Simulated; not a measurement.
# BYbRh3, PBE: a self-consistent calculation at fixed positions

Program: an electronic-structure code (development build), plane waves with its own PAW datasets. The cell is disordered. It was generated, and needn't be a real material.

## Input

Lengths are in Å, energies in eV and positions fractional. Keys for the starting density, mixing and convergence are left out.

```yaml
crystal:
  lattice:
    - [4.151959, 0.165307, 0.161067]
    - [0.086726, 4.20466, 0.386611]
    - [-0.221515, 0.034365, 4.569863]
  atoms:
    - { symbol: B, position: [0.356491, 0.801578, 0.318355] }
    - { symbol: Yb, position: [0.859895, 0.807444, 0.557897] }
    - { symbol: Rh, position: [0.366402, 0.616263, 0.909184] }
    - { symbol: Rh, position: [0.650644, 0.099503, 0.03105] }
    - { symbol: Rh, position: [0.334154, 0.273889, 0.477209] }
kpoints:
  mp_grid: { grid: [4, 4, 4], shift: [0.0, 0.0, 0.5] }
magnetization:
  spin_polarized: false
scf:
  occupations: { method: fermi_dirac }
  lower_state_search: "off"
hamiltonian:
  pseudopotentials: { kind: paw }
  xc: pbe
basis:
  ecutwfc: 420
```

## Result

- Free energy: -33158.3917 eV per cell, -6631.6783 eV per atom (its zero depends on the PAW datasets)
- Energy extrapolated to zero smearing: -33158.2580 eV per cell
- Valence electrons: 78
- k-points at the start of the run: 32
- Spin: not polarised

Electrons near each atom are the smooth valence density's integral over a sphere (radii in Å: B 1.15, Yb 1.40, Rh 1.40). The spheres may overlap, only waves up to 11 Å⁻¹ are summed, and the values aren't ionic charges.

| Atom | Electrons |
|---|---|
| B 1 | 3.01 |
| Yb 2 | 22.44 |
| Rh 3 | 16.52 |
| Rh 4 | 16.44 |
| Rh 5 | 16.41 |

Long-wave Fourier components of the smooth valence density, as the integral over the cell of the density times exp(-iG·r), in electrons:

| h k l | d, Å | Re | Im |
|---|---|---|---|
| 0 0 1 | 4.553 | -8.02 | 7.92 |
| 0 1 0 | 4.194 | 6.38 | 7.94 |
| 1 0 0 | 4.149 | -12.2 | 2.72 |
| 0 1 1 | 3.249 | -13.7 | -9.02 |
| 1 0 -1 | 3.091 | -15.7 | -3.03 |
| 1 1 0 | 3.050 | -5.21 | 32.0 |
| 1 0 1 | 3.043 | -17.2 | 2.22 |
| 0 1 -1 | 2.943 | 8.56 | -0.49 |
| 1 -1 0 | 2.858 | 13.7 | 4.97 |
| 1 1 1 | 2.608 | 18.4 | -4.67 |
| 1 -1 -1 | 2.511 | -26.3 | 11.7 |
| 1 1 -1 | 2.466 | 23.6 | -10.1 |
| 1 -1 1 | 2.340 | -29.6 | 22.3 |
| 0 0 2 | 2.276 | 28.0 | -1.90 |

This state isn't known to be the ground state.
